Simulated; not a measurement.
# Fe2Cr4S8, PBEsol: a self-consistent calculation at fixed positions

Program: an electronic-structure code (development build), plane waves with its own PAW datasets. The cell matches entry 9012149 of the Crystallography Open Database, at 1.005 times its volume per atom.

## Input

Lengths are in Å, energies in eV and positions fractional. Keys for the starting density, mixing and convergence are left out.

```yaml
crystal:
  lattice:
    - [0.0, 5.007924, 5.007924]
    - [5.007924, 0.0, 5.007924]
    - [5.007924, 5.007924, 0.0]
  atoms:
    - { symbol: Fe, position: [0.0, 0.0, 0.0] }
    - { symbol: Fe, position: [0.25, 0.25, 0.25] }
    - { symbol: Cr, position: [0.625, 0.625, 0.625] }
    - { symbol: Cr, position: [0.125, 0.625, 0.625] }
    - { symbol: Cr, position: [0.625, 0.625, 0.125] }
    - { symbol: Cr, position: [0.625, 0.125, 0.625] }
    - { symbol: S, position: [0.383, 0.383, 0.383] }
    - { symbol: S, position: [0.399, 0.867, 0.867] }
    - { symbol: S, position: [0.383, 0.383, 0.851] }
    - { symbol: S, position: [0.867, 0.399, 0.867] }
    - { symbol: S, position: [0.851, 0.383, 0.383] }
    - { symbol: S, position: [0.867, 0.867, 0.867] }
    - { symbol: S, position: [0.383, 0.851, 0.383] }
    - { symbol: S, position: [0.867, 0.867, 0.399] }
kpoints:
  mp_grid: { grid: [3, 3, 3], shift: [0.0, 0.0, 0.0] }
magnetization:
  spin_polarized: false
scf:
  occupations: { method: gaussian, width: 0.1324 }
  lower_state_search: "off"
hamiltonian:
  pseudopotentials: { kind: paw }
  xc: pbesol
total_charge: 1
basis:
  ecutwfc: 420
```

## Result

- Free energy: -29385.1270 eV per cell, -2098.9376 eV per atom (its zero depends on the PAW datasets)
- Energy extrapolated to zero smearing: -29385.0171 eV per cell
- Valence electrons: 135
- k-points at the start of the run: 4
- Spin: not polarised

Electrons near each atom are the smooth valence density's integral over a sphere (radii in Å: Fe 1.40, Cr 1.40, S 1.32). The spheres may overlap, only waves up to 11 Å⁻¹ are summed, and the values aren't ionic charges.

| Atom | Electrons |
|---|---|
| Fe 1 | 15.60 |
| Fe 2 | 15.60 |
| Cr 3 | 13.34 |
| Cr 4 | 13.34 |
| Cr 5 | 13.34 |
| Cr 6 | 13.34 |
| S 7 | 5.32 |
| S 8 | 5.32 |
| S 9 | 5.32 |
| S 10 | 5.32 |
| S 11 | 5.32 |
| S 12 | 5.32 |
| S 13 | 5.32 |
| S 14 | 5.32 |

Long-wave Fourier components of the smooth valence density, as its integral over the cell times exp(-iG·r), in electrons:

| h k l | d, Å | Re | Im |
|---|---|---|---|
| 1 1 1 | 5.783 | -5.02 | -5.02 |
| 0 0 1 | 5.783 | -5.02 | 5.02 |
| 0 1 0 | 5.783 | -5.02 | 5.02 |
| 1 0 0 | 5.783 | -5.02 | 5.02 |
| 1 2 1 | 3.541 | 24.9 | 0.00 |
| 2 1 1 | 3.541 | 24.9 | 0.00 |
| 0 1 -1 | 3.541 | 24.9 | 0.00 |
| 1 0 -1 | 3.541 | 24.9 | 0.00 |
| 1 1 2 | 3.541 | 24.9 | 0.00 |
| 1 -1 0 | 3.541 | 24.9 | 0.00 |
| 0 1 2 | 3.020 | 24.3 | 24.3 |
| 0 2 1 | 3.020 | 24.3 | 24.3 |
| 1 0 2 | 3.020 | 24.3 | 24.3 |
| 1 2 2 | 3.020 | 24.3 | -24.3 |

This state isn't known to be the ground state.
